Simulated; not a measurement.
# LaRu2Si2, a composed functional: a self-consistent calculation at fixed positions

Program: an electronic-structure code (development build), plane waves with its own PAW datasets. The cell is strained, with displaced atoms. It was generated, and needn't be a real material.

## Input

Lengths are in Å, energies in eV and positions fractional. Keys for the starting density, mixing and convergence are left out.

```yaml
crystal:
  lattice:
    - [-0.051416, 4.247761, -0.054913]
    - [4.231098, -0.051416, -0.051251]
    - [2.15027, 2.16292, -5.080812]
  atoms:
    - { symbol: La, position: [0.986782, 0.057313, 0.990219] }
    - { symbol: Ru, position: [0.744932, 0.262521, 0.476895] }
    - { symbol: Ru, position: [0.212673, 0.727131, 0.52266] }
    - { symbol: Si, position: [0.41815, 0.405433, 0.200166] }
    - { symbol: Si, position: [0.58227, 0.619579, 0.781344] }
kpoints:
  mp_grid: { grid: [3, 3, 2], shift: [0, 0, 0] }
magnetization:
  spin_polarized: false
scf:
  occupations: { method: fermi_dirac, width: 0.0407 }
hamiltonian:
  pseudopotentials: { kind: paw }
  xc: { exchange: pbe, correlation: pbe, exx: { coeff: 0.123 } }
basis:
  ecutwfc: 420
```

## Result

The hybrid ran on the mesh above. Its free energy and density were then corrected to a 5×5×4 mesh, by adding the change that a PBE run showed between the two meshes.

- Free energy: -19284.9194 eV per cell, -3856.9839 eV per atom (its zero depends on the PAW datasets)
- Valence electrons: 51
- k-points at the start of the run: 10
- Spin: not polarised

Electrons near each atom are the smooth valence density's integral over a sphere (radii in Å: La 1.40, Ru 1.40, Si 1.40). The spheres may overlap, only waves up to 11 Å⁻¹ are summed, and the values aren't ionic charges.

| Atom | Electrons |
|---|---|
| La 1 | 8.27 |
| Ru 2 | 15.13 |
| Ru 3 | 15.14 |
| Si 4 | 3.76 |
| Si 5 | 3.84 |

Long-wave Fourier components of the smooth valence density, as its integral over the cell times exp(-iG·r), in electrons:

| h k l | d, Å | Re | Im |
|---|---|---|---|
| 0 0 1 | 5.025 | -17.6 | 0.51 |
| 1 0 1 | 3.948 | 4.18 | 0.84 |
| 0 1 1 | 3.933 | 1.71 | -1.71 |
| 1 0 0 | 3.875 | 4.85 | 0.81 |
| 0 1 0 | 3.864 | -0.17 | -1.91 |
| 1 -1 0 | 3.034 | -13.6 | -0.05 |
| 1 1 1 | 2.960 | -12.9 | -4.08 |
| 1 0 2 | 2.664 | 0.63 | 0.28 |
| 0 1 2 | 2.658 | 6.58 | -0.62 |
| 1 -1 1 | 2.599 | 19.1 | 3.14 |
| 1 0 -1 | 2.597 | -0.76 | -0.49 |
| 1 -1 -1 | 2.596 | 19.6 | 2.74 |
| 0 1 -1 | 2.595 | 7.40 | -1.15 |
| 1 1 2 | 2.591 | 19.4 | 2.34 |

This state isn't known to be the ground state.
